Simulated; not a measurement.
# O6Ga2H2, a composed functional: a self-consistent calculation at fixed positions

Program: an electronic-structure code (development build), plane waves with its own PAW datasets. The cell is a known structure type with other elements put in, then strained and with its atoms displaced. It was generated, and needn't be a real material.

## Input

Lengths are in Å, energies in eV and positions fractional. Keys for the starting density, mixing and convergence are left out.

```yaml
crystal:
  lattice:
    - [1.496902, 2.589925, 0.000526]
    - [-1.506533, 2.595485, -0.003162]
    - [0.013415, -0.005537, 10.889962]
  atoms:
    - { symbol: O, position: [0.366628, 0.281517, 0.106065] }
    - { symbol: O, position: [0.702873, 0.723479, 0.569792] }
    - { symbol: O, position: [0.319094, 0.320315, 0.410324] }
    - { symbol: O, position: [0.617987, 0.672929, 0.932897] }
    - { symbol: O, position: [0.0664, 0.042474, 0.263053] }
    - { symbol: O, position: [0.056039, 0.948719, 0.752826] }
    - { symbol: Ga, position: [0.283, 0.316085, 0.259913] }
    - { symbol: Ga, position: [0.660669, 0.613536, 0.741416] }
    - { symbol: H, position: [0.029524, 0.03233, 0.983949] }
    - { symbol: H, position: [0.946634, 0.986079, 0.504543] }
kpoints:
  mp_grid: { grid: [7, 7, 2], shift: [0.5, 0.0, 0.0] }
magnetization:
  spin_polarized: false
scf:
  occupations: { method: fermi_dirac }
  lower_state_search: "off"
hamiltonian:
  pseudopotentials: { kind: paw }
  xc: { exchange: { slater: 0.87, pbe: 0.13 }, correlation: vwn5 }
total_charge: -2
basis:
  ecutwfc: 420
```

## Result

- Free energy: -10783.6109 eV per cell, -1078.3611 eV per atom (its zero depends on the PAW datasets)
- Energy extrapolated to zero smearing: -10783.4776 eV per cell
- Valence electrons: 66
- k-points at the start of the run: 50
- Spin: not polarised

Electrons near each atom are the smooth valence density's integral over a sphere (radii in Å: O 0.95, Ga 1.40, H 0.66). The spheres may overlap, only waves up to 11 Å⁻¹ are summed, and the values aren't ionic charges.

| Atom | Electrons |
|---|---|
| O 1 | 5.67 |
| O 2 | 5.62 |
| O 3 | 5.74 |
| O 4 | 5.54 |
| O 5 | 6.70 |
| O 6 | 6.13 |
| Ga 7 | 17.42 |
| Ga 8 | 14.70 |
| H 9 | 0.39 |
| H 10 | 0.40 |

Long-wave Fourier components of the smooth valence density, as its integral over the cell times exp(-iG·r), in electrons:

| h k l | d, Å | Re | Im |
|---|---|---|---|
| 0 0 1 | 10.890 | -2.13 | -1.76 |
| 0 0 2 | 5.445 | -20.7 | 0.88 |
| 0 0 3 | 3.630 | 3.09 | 0.13 |
| 0 0 4 | 2.723 | 17.8 | -0.43 |
| 0 1 0 | 2.603 | -6.00 | -2.00 |
| 1 0 0 | 2.595 | -6.18 | -4.20 |
| 1 1 0 | 2.593 | -9.53 | -5.52 |
| 0 1 -1 | 2.533 | 22.6 | 2.39 |
| 0 1 1 | 2.530 | -22.6 | -2.73 |
| 1 0 1 | 2.525 | -23.7 | -1.89 |
| 1 0 -1 | 2.523 | 19.5 | 1.46 |
| 1 1 -1 | 2.523 | -13.5 | -9.05 |
| 1 1 1 | 2.522 | 19.2 | 5.31 |
| 0 1 -2 | 2.351 | -1.38 | 4.44 |

This state isn't known to be the ground state.
